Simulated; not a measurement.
# Pt2HSi2, PBE: a self-consistent calculation at fixed positions

Program: an electronic-structure code (development build), plane waves with its own PAW datasets. The cell is a known structure type with other elements put in, at an estimated volume. It was generated, and needn't be a real material.

## Input

Lengths are in Å, energies in eV and positions fractional. Keys for the starting density, mixing and convergence are left out.

```yaml
crystal:
  lattice:
    - [0.0, 3.854501, 0.0]
    - [3.854501, 0.0, 0.0]
    - [1.927251, 1.927251, -4.553547]
  atoms:
    - { symbol: Pt, position: [0.75, 0.25, 0.5] }
    - { symbol: Pt, position: [0.25, 0.75, 0.5] }
    - { symbol: H, position: [0.0, 0.0, 0.0] }
    - { symbol: Si, position: [0.375, 0.375, 0.25] }
    - { symbol: Si, position: [0.625, 0.625, 0.75] }
kpoints:
  mp_grid: { grid: [5, 5, 4], shift: [0.5, 0.5, 0.0] }
magnetization:
  spin_polarized: false
scf:
  occupations: { method: fermi_dirac }
  lower_state_search: "off"
hamiltonian:
  pseudopotentials: { kind: paw }
  xc: pbe
basis:
  ecutwfc: 420
```

## Result

- Free energy: -26331.3485 eV per cell, -5266.2697 eV per atom (its zero depends on the PAW datasets)
- Energy extrapolated to zero smearing: -26331.3027 eV per cell
- Valence electrons: 45
- k-points at the start of the run: 33
- Spin: not polarised

Electrons near each atom are the smooth valence density's integral over a sphere (radii in Å: Pt 1.40, H 0.66, Si 1.40). The spheres may overlap, only waves up to 11 Å⁻¹ are summed, and the values aren't ionic charges.

| Atom | Electrons |
|---|---|
| Pt 1 | 17.71 |
| Pt 2 | 17.71 |
| H 3 | 0.50 |
| Si 4 | 4.67 |
| Si 5 | 4.67 |

Long-wave Fourier components of the smooth valence density, as its integral over the cell times exp(-iG·r), in electrons:

| h k l | d, Å | Re | Im |
|---|---|---|---|
| 0 0 1 | 4.553 | -27.5 | 0.00 |
| 0 1 0 | 3.550 | -1.48 | 0.00 |
| 0 1 1 | 3.550 | -1.48 | 0.00 |
| 1 0 0 | 3.550 | -1.48 | 0.00 |
| 1 0 1 | 3.550 | -1.48 | 0.00 |
| 1 1 1 | 2.725 | -17.5 | 0.00 |
| 1 -1 0 | 2.725 | -17.5 | 0.00 |
| 0 1 2 | 2.385 | 1.17 | 0.00 |
| 0 1 -1 | 2.385 | 1.17 | 0.00 |
| 1 0 2 | 2.385 | 1.17 | 0.00 |
| 1 0 -1 | 2.385 | 1.17 | 0.00 |
| 1 1 0 | 2.339 | 16.8 | 0.00 |
| 1 1 2 | 2.339 | 16.8 | 0.00 |
| 1 -1 1 | 2.339 | 16.8 | 0.00 |

This state isn't known to be the ground state.
